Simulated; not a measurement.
# Cs2Er2Se6Cd2, r2SCAN: a self-consistent calculation at fixed positions

Program: an electronic-structure code (development build), plane waves with its own PAW datasets. The cell is a crystal's, with a point defect. It was generated, and needn't be a real material.

## Input

Lengths are in Å, energies in eV and positions fractional. Keys for the starting density, mixing and convergence are left out.

```yaml
crystal:
  lattice:
    - [4.286902, 0.095549, 0.050832]
    - [1.963474, -8.087178, 0.000645]
    - [-0.133337, -0.034496, -10.912257]
  atoms:
    - { symbol: Cs, position: [0.259863, 0.498471, 0.760139] }
    - { symbol: Cs, position: [0.745052, 0.494598, 0.253226] }
    - { symbol: Er, position: [0.994248, 0.994634, 0.490525] }
    - { symbol: Er, position: [0.97934, 0.995399, 0.00822] }
    - { symbol: Se, position: [0.458553, 0.063128, 0.24227] }
    - { symbol: Cd, position: [0.538215, 0.915506, 0.75292] }
    - { symbol: Se, position: [0.063598, 0.855748, 0.259014] }
    - { symbol: Se, position: [0.960476, 0.134909, 0.74077] }
    - { symbol: Se, position: [0.393847, 0.239088, 0.459245] }
    - { symbol: Se, position: [0.593899, 0.754464, 0.956394] }
    - { symbol: Cd, position: [0.609908, 0.754208, 0.540009] }
    - { symbol: Se, position: [0.383158, 0.245935, 0.029097] }
kpoints:
  mp_grid: { grid: [4, 3, 2], shift: [0.0, 0.5, 0.0] }
magnetization:
  spin_polarized: false
scf:
  occupations: { method: fermi_dirac }
  lower_state_search: standard
hamiltonian:
  pseudopotentials: { kind: paw }
  xc: r2scan
total_charge: 1
basis:
  ecutwfc: 500
```

## Result

- Free energy: -84989.4786 eV per cell, -7082.4566 eV per atom (its zero depends on the PAW datasets)
- Energy extrapolated to zero smearing: -84989.0835 eV per cell
- Valence electrons: 197
- k-points at the start of the run: 14
- Spin: not polarised

Electrons near each atom are the smooth valence density's integral over a sphere (radii in Å: Cs 1.40, Er 1.40, Se 1.40, Cd 1.40). The spheres may overlap, only waves up to 11 Å⁻¹ are summed, and the values aren't ionic charges.

| Atom | Electrons |
|---|---|
| Cs 1 | 6.66 |
| Cs 2 | 6.67 |
| Er 3 | 19.94 |
| Er 4 | 19.80 |
| Se 5 | 14.72 |
| Cd 6 | 18.74 |
| Se 7 | 14.96 |
| Se 8 | 14.97 |
| Se 9 | 14.90 |
| Se 10 | 15.03 |
| Cd 11 | 18.75 |
| Se 12 | 14.89 |

Long-wave Fourier components of the smooth valence density, as its integral over the cell times exp(-iG·r), in electrons:

| h k l | d, Å | Re | Im |
|---|---|---|---|
| 0 0 1 | 10.910 | -3.69 | 3.79 |
| 0 1 0 | 8.129 | 77.4 | 8.78 |
| 0 1 1 | 6.535 | -8.43 | -3.01 |
| 0 1 -1 | 6.502 | 6.02 | -4.55 |
| 0 0 2 | 5.455 | 18.7 | 1.47 |
| 0 1 2 | 4.541 | 3.87 | -1.75 |
| 0 1 -2 | 4.518 | 4.92 | 0.45 |
| 1 0 0 | 4.187 | -12.5 | 2.24 |
| 1 1 0 | 4.097 | -6.86 | -3.58 |
| 0 2 0 | 4.064 | 1.03 | 6.22 |
| 1 0 -1 | 3.942 | 13.0 | 3.73 |
| 1 0 1 | 3.877 | -14.2 | -8.39 |
| 1 1 -1 | 3.863 | -20.1 | 9.05 |
| 0 2 1 | 3.815 | 5.29 | -2.88 |

This state isn't known to be the ground state.
